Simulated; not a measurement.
# Mn2Cu2Se4, r2SCAN +U: a self-consistent calculation at fixed positions

Program: an electronic-structure code (development build), plane waves with its own PAW datasets. The cell is a known structure type with other elements put in, at an estimated volume. It was generated, and needn't be a real material.

## Input

Lengths are in Å, energies in eV and positions fractional. Keys for the starting density, mixing and convergence are left out.

```yaml
crystal:
  lattice:
    - [0.0, 0.0, 6.01250147]
    - [3.77268827, -3.77268827, 3.00625073]
    - [3.77268827, 3.77268827, -3.00625073]
  atoms:
    - { symbol: Mn, position: [0.25, 0.0, 0.0] }
    - { symbol: Mn, position: [0.75, 0.0, 0.0] }
    - { symbol: Cu, position: [0.75, 0.5, 0.5] }
    - { symbol: Cu, position: [0.25, 0.5, 0.5] }
    - { symbol: Se, position: [0.657, 0.5, 0.814] }
    - { symbol: Se, position: [0.157, 0.186, 0.5] }
    - { symbol: Se, position: [0.343, 0.5, 0.186] }
    - { symbol: Se, position: [0.843, 0.814, 0.5] }
kpoints:
  mp_grid: { grid: [4, 4, 4], shift: [0.0, 0.0, 0.0] }
magnetization:
  spin_polarized: true
  magnetic_field: -173.19
scf:
  occupations: { method: fermi_dirac }
hamiltonian:
  pseudopotentials: { kind: paw }
  xc: r2scan
  hubbard:
    projectors: atomic
    sites:
      - { species: Cu, l: d, u_eff: 3.46 }
      - { species: Mn, l: d, u_eff: 1.19 }
basis:
  ecutwfc: 500
```

## Result

- Free energy: -42981.6514 eV per cell, -5372.7064 eV per atom (its zero depends on the PAW datasets)
- Energy extrapolated to zero smearing: -42981.5695 eV per cell
- Valence electrons: 132
- k-points at the start of the run: 13
- Spin: collinear
- Total spin moment of the cell: about -9.0 μB

Electrons near each atom are the smooth valence density's integral over a sphere (radii in Å: Mn 1.40, Cu 1.40, Se 1.40). The spheres may overlap, only waves up to 11 Å⁻¹ are summed, and the values aren't ionic charges. The spin moments are the program's own, from other spheres that don't overlap.

| Atom | Electrons | Spin moment, μB |
|---|---|---|
| Mn 1 | 13.57 | -4.70 |
| Mn 2 | 13.57 | -4.70 |
| Cu 3 | 19.18 | 0.10 |
| Cu 4 | 19.18 | 0.10 |
| Se 5 | 15.12 | 0.06 |
| Se 6 | 15.12 | 0.06 |
| Se 7 | 15.12 | 0.06 |
| Se 8 | 15.12 | 0.06 |

Long-wave Fourier components of the smooth valence density, as its integral over the cell times exp(-iG·r), in electrons:

| h k l | d, Å | Re | Im |
|---|---|---|---|
| 0 0 1 | 5.335 | -25.8 | 0.00 |
| 0 1 0 | 5.335 | -25.8 | 0.00 |
| 0 1 -1 | 3.773 | 35.3 | 0.00 |
| 0 1 1 | 3.773 | 35.3 | 0.00 |
| 2 1 -1 | 3.006 | -6.00 | 0.00 |
| 1 0 1 | 2.943 | -32.9 | 0.00 |
| 1 -1 0 | 2.943 | 32.9 | 0.00 |
| 1 -1 -1 | 2.943 | -32.9 | 0.00 |
| 1 0 -2 | 2.943 | 32.9 | 0.00 |
| 1 1 1 | 2.943 | 32.9 | 0.00 |
| 1 1 -2 | 2.943 | -32.9 | 0.00 |
| 1 2 0 | 2.943 | -32.9 | 0.00 |
| 1 2 -1 | 2.943 | 32.9 | 0.00 |
| 0 0 2 | 2.668 | 52.7 | 0.00 |

This state isn't known to be the ground state.
